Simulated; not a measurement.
# Cs2Tl2Se8, PBE: a self-consistent calculation at fixed positions

Program: an electronic-structure code (development build), plane waves with its own PAW datasets. The cell is a slab in vacuum. It was generated, and needn't be a real material.

## Input

Lengths are in Å, energies in eV and positions fractional. Keys for the starting density, mixing and convergence are left out.

```yaml
crystal:
  lattice:
    - [11.703096, 0.0, 0.0]
    - [-1.271188, 9.922813, 0.0]
    - [0.0, 0.0, 19.55194127]
  atoms:
    - { symbol: Cs, position: [0.430248, 0.188697, 0.51164636] }
    - { symbol: Cs, position: [0.170797, 0.701828, 0.48676293] }
    - { symbol: Tl, position: [0.717304, 0.925732, 0.54515634] }
    - { symbol: Tl, position: [0.904727, 0.971219, 0.45448897] }
    - { symbol: Se, position: [0.861502, 0.729057, 0.51403408] }
    - { symbol: Se, position: [0.748907, 0.13093, 0.47366765] }
    - { symbol: Se, position: [0.106198, 0.066245, 0.47878291] }
    - { symbol: Se, position: [0.504215, 0.76102, 0.51540405] }
    - { symbol: Se, position: [0.875106, 0.270378, 0.54909262] }
    - { symbol: Se, position: [0.732594, 0.606174, 0.45090738] }
    - { symbol: Se, position: [0.052533, 0.28584, 0.497931] }
    - { symbol: Se, position: [0.561691, 0.601444, 0.5052124] }
kpoints:
  mp_grid: { grid: [2, 2, 1], shift: [0.0, 0.5, 0.0] }
magnetization:
  spin_polarized: false
scf:
  occupations: { method: fermi_dirac }
hamiltonian:
  pseudopotentials: { kind: paw }
  xc: pbe
basis:
  ecutwfc: 420
efield:
  axis: 3
  dipole_correction: true
```

## Result

- Free energy: -77978.2682 eV per cell, -6498.1890 eV per atom (its zero depends on the PAW datasets)
- Energy extrapolated to zero smearing: -77978.2019 eV per cell
- Valence electrons: 172
- k-points at the start of the run: 2
- Spin: not polarised

Electrons near each atom are the smooth valence density's integral over a sphere (radii in Å: Cs 1.40, Tl 1.40, Se 1.40). The spheres may overlap, only waves up to 11 Å⁻¹ are summed, and the values aren't ionic charges.

| Atom | Electrons |
|---|---|
| Cs 1 | 6.66 |
| Cs 2 | 6.67 |
| Tl 3 | 11.46 |
| Tl 4 | 11.51 |
| Se 5 | 15.21 |
| Se 6 | 15.17 |
| Se 7 | 15.09 |
| Se 8 | 16.01 |
| Se 9 | 15.00 |
| Se 10 | 15.23 |
| Se 11 | 15.03 |
| Se 12 | 16.15 |

Long-wave Fourier components of the smooth valence density, as its integral over the cell times exp(-iG·r), in electrons:

| h k l | d, Å | Re | Im |
|---|---|---|---|
| 0 0 1 | 19.552 | -166 | -1.60 |
| 1 0 0 | 11.608 | 20.6 | 54.4 |
| 1 0 1 | 9.982 | -20.0 | -54.9 |
| 1 0 -1 | 9.982 | -19.1 | -48.2 |
| 0 1 0 | 9.923 | 17.2 | 9.52 |
| 0 0 2 | 9.776 | 151 | 3.00 |
| 0 1 1 | 8.848 | -14.7 | -10.3 |
| 0 1 -1 | 8.848 | -18.0 | -8.46 |
| 1 -1 0 | 8.066 | 34.9 | 34.9 |
| 1 0 2 | 7.478 | 17.5 | 50.3 |
| 1 0 -2 | 7.478 | 15.8 | 37.5 |
| 1 -1 1 | 7.456 | -40.6 | -41.0 |
| 1 -1 -1 | 7.456 | -27.3 | -26.8 |
| 1 1 0 | 7.110 | 5.64 | -32.8 |

This state isn't known to be the ground state.
